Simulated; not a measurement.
# Yb4As4, PBE: a self-consistent calculation at fixed positions

Program: an electronic-structure code (development build), plane waves with its own PAW datasets. The cell is strained, with displaced atoms. It was generated, and needn't be a real material.

## Input

Lengths are in Å, energies in eV and positions fractional. Keys for the starting density, mixing and convergence are left out.

```yaml
crystal:
  lattice:
    - [-5.748679, -0.022707, 0.074226]
    - [-0.074226, -0.062536, 5.47075]
    - [2.859934, 5.595408, 2.635726]
  atoms:
    - { symbol: Yb, position: [0.012428, 0.997188, 0.998055] }
    - { symbol: Yb, position: [0.514467, 0.496641, 0.001972] }
    - { symbol: Yb, position: [0.73929, 0.7719, 0.490307] }
    - { symbol: Yb, position: [0.258292, 0.250409, 0.499005] }
    - { symbol: As, position: [0.732087, 0.243563, 0.501557] }
    - { symbol: As, position: [0.251888, 0.751436, 0.503777] }
    - { symbol: As, position: [0.004783, 0.507006, 0.003854] }
    - { symbol: As, position: [0.492017, 0.010926, 0.991083] }
kpoints:
  mp_grid: { grid: [4, 4, 3], shift: [0.0, 0.0, 0.5] }
magnetization:
  spin_polarized: false
scf:
  occupations: { method: fermi_dirac }
  lower_state_search: "off"
hamiltonian:
  pseudopotentials: { kind: paw }
  xc: pbe
basis:
  ecutwfc: 420
```

## Result

- Free energy: -74613.1017 eV per cell, -9326.6377 eV per atom (its zero depends on the PAW datasets)
- Energy extrapolated to zero smearing: -74612.8232 eV per cell
- Valence electrons: 156
- k-points at the start of the run: 26
- Spin: not polarised

Electrons near each atom are the smooth valence density's integral over a sphere (radii in Å: Yb 1.40, As 1.40). The spheres may overlap, only waves up to 11 Å⁻¹ are summed, and the values aren't ionic charges.

| Atom | Electrons |
|---|---|
| Yb 1 | 22.13 |
| Yb 2 | 22.13 |
| Yb 3 | 22.13 |
| Yb 4 | 22.16 |
| As 5 | 14.32 |
| As 6 | 14.28 |
| As 7 | 14.28 |
| As 8 | 14.31 |

Long-wave Fourier components of the smooth valence density, as its integral over the cell times exp(-iG·r), in electrons:

| h k l | d, Å | Re | Im |
|---|---|---|---|
| 0 0 1 | 5.614 | 0.01 | -0.55 |
| 1 0 -1 | 5.132 | 2.75 | -0.18 |
| 1 0 0 | 5.100 | -4.04 | -0.88 |
| 0 1 0 | 4.960 | 3.38 | -0.58 |
| 0 1 1 | 4.873 | -2.43 | 1.21 |
| 1 1 0 | 4.015 | -0.12 | 2.59 |
| 1 -1 -1 | 3.910 | 0.01 | -5.53 |
| 1 1 -1 | 3.300 | 26.1 | -6.02 |
| 1 1 1 | 3.233 | 26.0 | -3.63 |
| 1 -1 0 | 3.225 | 25.5 | -3.06 |
| 1 -1 -2 | 3.192 | 25.6 | -5.34 |
| 1 0 -2 | 3.147 | -1.22 | 0.16 |
| 1 0 1 | 3.126 | 4.47 | -0.88 |
| 0 1 -1 | 3.121 | -3.61 | -1.24 |

This state isn't known to be the ground state.
